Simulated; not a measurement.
# Rh6Pt2, r2SCAN with spin-orbit coupling: a self-consistent calculation at fixed positions

Program: an electronic-structure code (development build), plane waves with its own PAW datasets. The cell is a known structure type with other elements put in, then strained and with its atoms displaced. It was generated, and needn't be a real material.

## Input

Lengths are in Å, energies in eV and positions fractional. Keys for the starting density, mixing and convergence are left out.

```yaml
crystal:
  lattice:
    - [4.386642, 0.002207, -0.002175]
    - [-2.19141, 3.793928, -0.001221]
    - [-0.003954, -0.004846, 7.959531]
  atoms:
    - { symbol: Rh, position: [0.968039, 0.970902, 0.270986] }
    - { symbol: Rh, position: [0.035025, 0.034845, 0.752936] }
    - { symbol: Pt, position: [0.36567, 0.616199, 0.259255] }
    - { symbol: Pt, position: [0.748575, 0.323127, 0.716464] }
    - { symbol: Rh, position: [0.342824, 0.652367, 0.556226] }
    - { symbol: Rh, position: [0.600267, 0.272611, 0.085035] }
    - { symbol: Rh, position: [0.284967, 0.607186, 0.903339] }
    - { symbol: Rh, position: [0.705713, 0.382196, 0.399534] }
kpoints:
  mp_grid: { grid: [5, 5, 3], shift: [0.5, 0.0, 0.5] }
magnetization:
  noncollinear: true
  spin_orbit: true
scf:
  occupations: { method: fermi_dirac }
hamiltonian:
  pseudopotentials: { kind: paw_fr }
  xc: r2scan
basis:
  ecutwfc: 500
```

## Result

- Free energy: -63468.3572 eV per cell, -7933.5446 eV per atom (its zero depends on the PAW datasets)
- Energy extrapolated to zero smearing: -63468.1319 eV per cell
- Valence electrons: 138
- k-points at the start of the run: 38
- Spin: spinor wavefunctions, with every site's spin moment under 0.01 μB

Electrons near each atom are the smooth valence density's integral over a sphere (radii in Å: Rh 1.40, Pt 1.40). The spheres may overlap, only waves up to 11 Å⁻¹ are summed, and the values aren't ionic charges.

| Atom | Electrons |
|---|---|
| Rh 1 | 16.47 |
| Rh 2 | 16.46 |
| Pt 3 | 17.44 |
| Pt 4 | 17.32 |
| Rh 5 | 16.31 |
| Rh 6 | 16.07 |
| Rh 7 | 16.16 |
| Rh 8 | 16.48 |

Long-wave Fourier components of the smooth valence density, as its integral over the cell times exp(-iG·r), in electrons:

| h k l | d, Å | Re | Im |
|---|---|---|---|
| 0 0 1 | 7.960 | -7.22 | -3.08 |
| 0 0 2 | 3.980 | -26.1 | 4.62 |
| 1 0 0 | 3.800 | -7.31 | -0.26 |
| 1 -1 0 | 3.796 | -7.96 | 7.93 |
| 0 1 0 | 3.795 | -18.8 | -6.22 |
| 1 0 -1 | 3.431 | -6.78 | -16.7 |
| 0 1 -1 | 3.427 | -0.40 | -7.28 |
| 1 0 1 | 3.427 | 1.97 | 5.27 |
| 1 -1 -1 | 3.427 | 4.06 | 7.26 |
| 1 -1 1 | 3.426 | -3.63 | -10.5 |
| 0 1 1 | 3.424 | 9.84 | -3.06 |
| 1 0 -2 | 2.750 | -26.0 | -13.5 |
| 0 1 -2 | 2.748 | -9.94 | 9.04 |
| 1 -1 -2 | 2.747 | -14.4 | -7.46 |

This state isn't known to be the ground state.
